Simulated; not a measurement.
# Cu2SiZnSe4, PBE: a self-consistent calculation at fixed positions

Program: an electronic-structure code (development build), plane waves with its own PAW datasets. The cell is a known structure type with other elements put in, then strained and with its atoms displaced. It was generated, and needn't be a real material.

## Input

Lengths are in Å, energies in eV and positions fractional. Keys for the starting density, mixing and convergence are left out.

```yaml
crystal:
  lattice:
    - [-0.003765, 5.587912, -0.020156]
    - [5.545838, -0.003765, 0.103627]
    - [2.669027, 2.811915, -5.530037]
  atoms:
    - { symbol: Cu, position: [0.227702, 0.739559, 0.50353] }
    - { symbol: Cu, position: [0.757034, 0.246416, 0.50588] }
    - { symbol: Si, position: [0.512148, 0.496111, 0.997577] }
    - { symbol: Zn, position: [0.00339, 0.997485, 0.005573] }
    - { symbol: Se, position: [0.3899, 0.383867, 0.748154] }
    - { symbol: Se, position: [0.60774, 0.130537, 0.239419] }
    - { symbol: Se, position: [0.874215, 0.864349, 0.76492] }
    - { symbol: Se, position: [0.151236, 0.622274, 0.236204] }
kpoints:
  mp_grid: { grid: [4, 4, 3], shift: [0.5, 0.5, 0.0] }
magnetization:
  spin_polarized: false
scf:
  occupations: { method: fermi_dirac }
  lower_state_search: "off"
hamiltonian:
  pseudopotentials: { kind: paw }
  xc: pbe
basis:
  ecutwfc: 420
```

## Result

- Free energy: -39084.4095 eV per cell, -4885.5512 eV per atom (its zero depends on the PAW datasets)
- Energy extrapolated to zero smearing: -39084.4085 eV per cell
- Valence electrons: 118
- k-points at the start of the run: 24
- Spin: not polarised

Electrons near each atom are the smooth valence density's integral over a sphere (radii in Å: Cu 1.40, Si 1.40, Zn 1.40, Se 1.40). The spheres may overlap, only waves up to 11 Å⁻¹ are summed, and the values aren't ionic charges.

| Atom | Electrons |
|---|---|
| Cu 1 | 18.65 |
| Cu 2 | 18.51 |
| Si 3 | 3.51 |
| Zn 4 | 11.35 |
| Se 5 | 15.18 |
| Se 6 | 15.19 |
| Se 7 | 15.21 |
| Se 8 | 15.23 |

Long-wave Fourier components of the smooth valence density, as its integral over the cell times exp(-iG·r), in electrons:

| h k l | d, Å | Re | Im |
|---|---|---|---|
| 0 0 1 | 5.569 | -18.3 | 0.72 |
| 0 1 0 | 5.037 | 5.43 | 0.74 |
| 1 0 1 | 5.009 | 1.97 | 1.89 |
| 1 0 0 | 4.980 | 7.38 | -1.45 |
| 0 1 1 | 4.891 | 7.93 | 0.22 |
| 1 -1 0 | 3.938 | -20.7 | -1.44 |
| 1 1 1 | 3.933 | -20.8 | 0.55 |
| 1 -1 1 | 3.264 | 40.9 | 43.9 |
| 1 1 0 | 3.245 | 41.5 | 48.0 |
| 1 1 2 | 3.181 | 39.3 | -44.4 |
| 1 -1 -1 | 3.169 | 37.2 | -43.7 |
| 0 1 -1 | 3.139 | 9.95 | 2.05 |
| 1 0 2 | 3.103 | 11.5 | 2.27 |
| 1 0 -1 | 3.082 | 8.68 | -0.92 |

This state isn't known to be the ground state.
